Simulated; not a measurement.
# K4H4, PBE: a self-consistent calculation at fixed positions

Program: an electronic-structure code (development build), plane waves with its own PAW datasets. The cell is strained, with displaced atoms. It was generated, and needn't be a real material.

## Input

Lengths are in Å, energies in eV and positions fractional. Keys for the starting density, mixing and convergence are left out.

```yaml
crystal:
  lattice:
    - [-2.898394, 5.611558, 2.849227]
    - [2.783762, -2.846399, 5.665061]
    - [2.808666, 2.782993, -0.044155]
  atoms:
    - { symbol: K, position: [0.022463, 0.01179, 0.020361] }
    - { symbol: K, position: [0.038771, 0.504438, 0.488871] }
    - { symbol: K, position: [0.510126, 0.768028, 0.79664] }
    - { symbol: K, position: [0.548613, 0.257815, 0.277941] }
    - { symbol: H, position: [0.242796, 0.40202, 0.8187] }
    - { symbol: H, position: [0.239426, 0.873805, 0.37096] }
    - { symbol: H, position: [0.725955, 0.122633, 0.692859] }
    - { symbol: H, position: [0.783897, 0.642973, 0.140228] }
kpoints:
  mp_grid: { grid: [3, 3, 5], shift: [0.0, 0.5, 0.5] }
magnetization:
  spin_polarized: false
scf:
  occupations: { method: fermi_dirac }
  lower_state_search: "off"
hamiltonian:
  pseudopotentials: { kind: paw }
  xc: pbe
basis:
  ecutwfc: 420
```

## Result

- Free energy: -6215.9284 eV per cell, -776.9911 eV per atom (its zero depends on the PAW datasets)
- Energy extrapolated to zero smearing: -6215.9284 eV per cell
- Valence electrons: 40
- k-points at the start of the run: 23
- Spin: not polarised

Electrons near each atom are the smooth valence density's integral over a sphere (radii in Å: K 1.40, H 0.66). The spheres may overlap, only waves up to 11 Å⁻¹ are summed, and the values aren't ionic charges.

| Atom | Electrons |
|---|---|
| K 1 | 7.84 |
| K 2 | 7.86 |
| K 3 | 7.84 |
| K 4 | 7.84 |
| H 5 | 0.62 |
| H 6 | 0.61 |
| H 7 | 0.62 |
| H 8 | 0.60 |

Long-wave Fourier components of the smooth valence density, as its integral over the cell times exp(-iG·r), in electrons:

| h k l | d, Å | Re | Im |
|---|---|---|---|
| 0 1 0 | 6.826 | 0.44 | -0.12 |
| 1 0 0 | 6.581 | 0.27 | -0.17 |
| 1 -1 0 | 5.192 | -2.31 | 1.16 |
| 1 1 0 | 4.385 | 1.00 | 0.60 |
| 0 0 1 | 3.807 | 0.66 | -0.98 |
| 1 0 1 | 3.765 | 0.72 | -0.64 |
| 0 2 0 | 3.413 | 0.23 | 0.64 |
| 1 -1 1 | 3.389 | -0.54 | 1.73 |
| 0 1 1 | 3.373 | 1.26 | 2.48 |
| 2 0 0 | 3.290 | 16.4 | -7.99 |
| 0 1 -1 | 3.279 | 18.2 | 1.51 |
| 1 -2 0 | 3.261 | 17.8 | -1.71 |
| 1 1 1 | 3.212 | 16.3 | -7.70 |
| 2 -1 0 | 3.179 | 3.61 | 0.17 |

This state isn't known to be the ground state.
